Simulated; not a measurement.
# Gd3Al7I2, a composed functional: a self-consistent calculation at fixed positions

Program: an electronic-structure code (development build), plane waves with its own PAW datasets. The cell is a known structure type with other elements put in, then strained and with its atoms displaced. It was generated, and needn't be a real material.

## Input

Lengths are in Å, energies in eV and positions fractional. Keys for the starting density, mixing and convergence are left out.

```yaml
crystal:
  lattice:
    - [3.025053, 5.274534, -0.042717]
    - [-3.070251, 5.300629, -0.027352]
    - [-0.009206, -3.588958, 9.740016]
  atoms:
    - { symbol: Gd, position: [0.014259, 0.026527, 0.00106] }
    - { symbol: Gd, position: [0.11732, 0.180029, 0.432514] }
    - { symbol: Gd, position: [0.892338, 0.81681, 0.563996] }
    - { symbol: Al, position: [0.595537, 0.023471, 0.25432] }
    - { symbol: Al, position: [0.557034, 0.618027, 0.257609] }
    - { symbol: Al, position: [0.067498, 0.605693, 0.249163] }
    - { symbol: Al, position: [0.408044, 0.930366, 0.75987] }
    - { symbol: Al, position: [0.889192, 0.427658, 0.742525] }
    - { symbol: Al, position: [0.39655, 0.474452, 0.762985] }
    - { symbol: Al, position: [0.456506, 0.550383, 0.497359] }
    - { symbol: I, position: [0.378854, 0.314698, 0.01636] }
    - { symbol: I, position: [0.660769, 0.652608, 0.988089] }
kpoints:
  mp_grid: { grid: [4, 4, 2], shift: [0.5, 0.0, 0.5] }
magnetization:
  spin_polarized: false
scf:
  occupations: { method: gaussian, width: 0.0531 }
  lower_state_search: "off"
hamiltonian:
  pseudopotentials: { kind: paw }
  xc: { exchange: { pbe: 0.18, b88: 0.82 }, correlation: pbe }
basis:
  ecutwfc: 420
```

## Result

- Free energy: -46885.6440 eV per cell, -3907.1370 eV per atom (its zero depends on the PAW datasets)
- Energy extrapolated to zero smearing: -46885.6285 eV per cell
- Valence electrons: 109
- k-points at the start of the run: 16
- Spin: not polarised

Electrons near each atom are the smooth valence density's integral over a sphere (radii in Å: Gd 1.40, Al 1.40, I 1.40). The spheres may overlap, only waves up to 11 Å⁻¹ are summed, and the values aren't ionic charges.

| Atom | Electrons |
|---|---|
| Gd 1 | 15.77 |
| Gd 2 | 15.77 |
| Gd 3 | 15.80 |
| Al 4 | 1.91 |
| Al 5 | 1.92 |
| Al 6 | 1.88 |
| Al 7 | 1.87 |
| Al 8 | 1.84 |
| Al 9 | 1.93 |
| Al 10 | 1.86 |
| I 11 | 15.15 |
| I 12 | 15.21 |

Long-wave Fourier components of the smooth valence density, as its integral over the cell times exp(-iG·r), in electrons:

| h k l | d, Å | Re | Im |
|---|---|---|---|
| 0 0 1 | 9.716 | 15.2 | -0.95 |
| 1 1 -1 | 5.214 | 15.4 | -4.77 |
| 0 1 0 | 5.213 | 8.59 | -1.38 |
| 1 0 0 | 5.168 | 14.4 | -0.32 |
| 0 1 -1 | 4.985 | 2.02 | -3.45 |
| 1 0 -1 | 4.966 | -13.7 | 1.22 |
| 1 1 0 | 4.949 | -4.02 | -3.92 |
| 0 0 2 | 4.858 | 51.8 | 0.10 |
| 1 1 -2 | 4.306 | -21.6 | -2.05 |
| 0 1 1 | 4.282 | -18.0 | -5.09 |
| 1 0 1 | 4.244 | -27.3 | 1.86 |
| 1 0 -2 | 3.927 | 2.42 | 0.35 |
| 0 1 -2 | 3.926 | -4.49 | -3.70 |
| 1 1 1 | 3.891 | 2.62 | -2.30 |

This state isn't known to be the ground state.
